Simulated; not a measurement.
# F6TlCs3O, PBE: a self-consistent calculation at fixed positions

Program: an electronic-structure code (development build), plane waves with its own PAW datasets. The cell is a crystal's, with a point defect. It was generated, and needn't be a real material.

## Input

Lengths are in Å, energies in eV and positions fractional. Keys for the starting density, mixing and convergence are left out.

```yaml
crystal:
  lattice:
    - [-0.00831, 6.965165, 0.027428]
    - [6.954152, -0.00831, 0.00933]
    - [3.466298, 3.458957, -4.917229]
  atoms:
    - { symbol: F, position: [0.002259, 0.298018, 0.989359] }
    - { symbol: F, position: [0.280568, 0.003081, 0.003606] }
    - { symbol: F, position: [0.995432, 0.708354, 0.018446] }
    - { symbol: F, position: [0.716599, 0.0034, 0.996359] }
    - { symbol: Tl, position: [0.980939, 0.001696, 0.009814] }
    - { symbol: F, position: [0.216544, 0.206357, 0.568845] }
    - { symbol: F, position: [0.793112, 0.790796, 0.414713] }
    - { symbol: Cs, position: [0.498134, 0.495612, 0.011116] }
    - { symbol: Cs, position: [0.736663, 0.242726, 0.508949] }
    - { symbol: Cs, position: [0.243332, 0.749961, 0.486811] }
    - { symbol: O, position: [0.85902, 0.712694, 0.008414] }
kpoints:
  mp_grid: { grid: [3, 3, 4], shift: [0.5, 0.0, 0.5] }
magnetization:
  spin_polarized: true
scf:
  occupations: { method: fermi_dirac }
hamiltonian:
  pseudopotentials: { kind: paw }
  xc: pbe
total_charge: 1
basis:
  ecutwfc: 420
```

## Result

- Free energy: -33868.9508 eV per cell, -3078.9955 eV per atom (its zero depends on the PAW datasets)
- Energy extrapolated to zero smearing: -33868.9208 eV per cell
- Valence electrons: 87
- k-points at the start of the run: 18
- Spin: collinear
- Total spin moment of the cell: about 1.0 μB

Electrons near each atom are the smooth valence density's integral over a sphere (radii in Å: F 0.96, Tl 1.40, Cs 1.40, O 0.95). The spheres may overlap, only waves up to 11 Å⁻¹ are summed, and the values aren't ionic charges. The spin moments are the program's own, from other spheres that don't overlap.

| Atom | Electrons | Spin moment, μB |
|---|---|---|
| F 1 | 6.73 | 0.01 |
| F 2 | 6.70 | 0.00 |
| F 3 | 8.06 | 0.14 |
| F 4 | 6.77 | 0.06 |
| Tl 5 | 12.04 | 0.01 |
| F 6 | 6.67 | 0.00 |
| F 7 | 6.72 | 0.00 |
| Cs 8 | 6.67 | 0.00 |
| Cs 9 | 6.68 | 0.00 |
| Cs 10 | 6.68 | 0.00 |
| O 11 | 7.33 | 0.24 |

Long-wave Fourier components of the smooth valence density, as its integral over the cell times exp(-iG·r), in electrons:

| h k l | d, Å | Re | Im |
|---|---|---|---|
| 1 0 0 | 5.712 | 20.7 | 5.29 |
| 0 1 0 | 5.692 | 16.3 | 4.43 |
| 0 1 1 | 5.678 | 17.4 | 4.53 |
| 1 0 1 | 5.670 | 20.3 | 4.82 |
| 0 0 1 | 4.936 | 23.3 | -2.28 |
| 1 -1 0 | 4.927 | 14.4 | -3.80 |
| 1 1 1 | 4.915 | 6.88 | 1.72 |
| 1 1 0 | 3.496 | -0.88 | 3.50 |
| 1 -1 -1 | 3.493 | 7.80 | -0.46 |
| 2 0 1 | 3.482 | 31.1 | 6.46 |
| 1 -1 1 | 3.481 | 5.13 | -3.03 |
| 0 2 1 | 3.477 | 28.8 | -0.88 |
| 1 1 2 | 3.470 | 0.52 | 1.61 |
| 1 0 -1 | 2.984 | 8.08 | 5.31 |

This state isn't known to be the ground state.
